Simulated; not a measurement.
# Co2O4Li2, r2SCAN: a self-consistent calculation at fixed positions

Program: an electronic-structure code (development build), plane waves with its own PAW datasets. The cell is a known structure type with other elements put in, at an estimated volume. It was generated, and needn't be a real material.

## Input

Lengths are in Å, energies in eV and positions fractional. Keys for the starting density, mixing and convergence are left out.

```yaml
crystal:
  lattice:
    - [2.769518, 0.0, 0.0]
    - [-2.769518, 1.598986, 9.613652]
    - [1.384759, -2.398479, 0.0]
  atoms:
    - { symbol: Co, position: [0.5, 0.25, 0.5], spin: 3.0 }
    - { symbol: Co, position: [0.5, 0.75, 0.5], spin: 3.0 }
    - { symbol: O, position: [0.2418, 0.3627, 0.2418] }
    - { symbol: O, position: [0.2418, 0.8627, 0.2418] }
    - { symbol: O, position: [0.7582, 0.1373, 0.7582] }
    - { symbol: O, position: [0.7582, 0.6373, 0.7582] }
    - { symbol: Li, position: [0.0, 0.0, 0.0] }
    - { symbol: Li, position: [0.0, 0.5, 0.0] }
kpoints:
  mp_grid: { grid: [7, 2, 7], shift: [0.5, 0.5, 0.5] }
magnetization:
  spin_polarized: true
scf:
  occupations: { method: cold, width: 0.271 }
hamiltonian:
  pseudopotentials: { kind: paw }
  xc: r2scan
basis:
  ecutwfc: 500
```

## Result

- Free energy: -12951.1801 eV per cell, -1618.8975 eV per atom (its zero depends on the PAW datasets)
- Energy extrapolated to zero smearing: -12951.1801 eV per cell
- Valence electrons: 64
- k-points at the start of the run: 28
- Spin: collinear, with every site's spin moment under 0.01 μB

Electrons near each atom are the smooth valence density's integral over a sphere (radii in Å: Co 1.39, O 0.95, Li 1.40). The spheres may overlap, only waves up to 11 Å⁻¹ are summed, and the values aren't ionic charges.

| Atom | Electrons |
|---|---|
| Co 1 | 17.78 |
| Co 2 | 17.78 |
| O 3 | 5.77 |
| O 4 | 5.77 |
| O 5 | 5.77 |
| O 6 | 5.77 |
| Li 7 | 3.50 |
| Li 8 | 3.50 |

Long-wave Fourier components of the smooth valence density, as its integral over the cell times exp(-iG·r), in electrons:

| h k l | d, Å | Re | Im |
|---|---|---|---|
| 0 2 0 | 4.807 | -28.1 | 0.00 |
| 0 4 0 | 2.403 | 11.0 | 0.00 |
| 0 0 1 | 2.366 | -17.7 | 0.00 |
| 1 0 0 | 2.366 | -17.7 | 0.00 |
| 1 -2 1 | 2.366 | -17.7 | 0.00 |
| 0 2 -1 | 2.276 | 10.2 | 0.00 |
| 1 0 1 | 2.276 | 10.2 | 0.00 |
| 1 -2 0 | 2.276 | 10.2 | 0.00 |
| 0 2 1 | 1.997 | 33.9 | 0.00 |
| 1 2 0 | 1.997 | 33.9 | 0.00 |
| 1 -4 1 | 1.997 | 33.9 | 0.00 |
| 1 2 1 | 1.844 | -12.3 | 0.00 |
| 1 -4 0 | 1.844 | -12.3 | 0.00 |
| 0 4 -1 | 1.844 | -12.3 | 0.00 |

This state isn't known to be the ground state.
